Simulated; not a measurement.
# PdZr, r2SCAN: a self-consistent calculation at fixed positions

Program: an electronic-structure code (development build), plane waves with its own PAW datasets. The cell is a known structure type with other elements put in, at an estimated volume. It was generated, and needn't be a real material.

## Input

Lengths are in Å, energies in eV and positions fractional. Keys for the starting density, mixing and convergence are left out.

```yaml
crystal:
  lattice:
    - [3.238097, 0.0, 0.0]
    - [0.0, 3.238097, 0.0]
    - [0.0, 0.0, 3.238097]
  atoms:
    - { symbol: Pd, position: [0.0, 0.0, 0.0] }
    - { symbol: Zr, position: [0.5, 0.5, 0.5] }
kpoints:
  mp_grid: { grid: [6, 6, 6], shift: [0.0, 0.0, 0.0] }
magnetization:
  spin_polarized: false
scf:
  occupations: { method: fermi_dirac, width: 0.0216 }
  lower_state_search: "off"
hamiltonian:
  pseudopotentials: { kind: paw }
  xc: r2scan
basis:
  ecutwfc: 500
```

## Result

- Free energy: -11181.7545 eV per cell, -5590.8772 eV per atom (its zero depends on the PAW datasets)
- Energy extrapolated to zero smearing: -11181.7510 eV per cell
- Valence electrons: 30
- k-points at the start of the run: 20
- Spin: not polarised

Electrons near each atom are the smooth valence density's integral over a sphere (radii in Å: Pd 1.40, Zr 1.40). The spheres may overlap, only waves up to 11 Å⁻¹ are summed, and the values aren't ionic charges.

| Atom | Electrons |
|---|---|
| Pd 1 | 17.61 |
| Zr 2 | 10.14 |

Long-wave Fourier components of the smooth valence density, as the integral over the cell of the density times exp(-iG·r), in electrons:

| h k l | d, Å | Re | Im |
|---|---|---|---|
| 0 0 1 | 3.238 | 5.95 | 0.00 |
| 0 1 0 | 3.238 | 5.95 | 0.00 |
| 1 0 0 | 3.238 | 5.95 | 0.00 |
| 0 1 1 | 2.290 | 12.9 | 0.00 |
| 0 1 -1 | 2.290 | 12.9 | 0.00 |
| 1 0 1 | 2.290 | 12.9 | 0.00 |
| 1 0 -1 | 2.290 | 12.9 | 0.00 |
| 1 1 0 | 2.290 | 12.9 | 0.00 |
| 1 -1 0 | 2.290 | 12.9 | 0.00 |
| 1 1 1 | 1.869 | 3.78 | 0.00 |
| 1 1 -1 | 1.869 | 3.78 | 0.00 |
| 1 -1 1 | 1.869 | 3.78 | 0.00 |
| 1 -1 -1 | 1.869 | 3.78 | 0.00 |
| 0 0 2 | 1.619 | 6.86 | 0.00 |

This state isn't known to be the ground state.
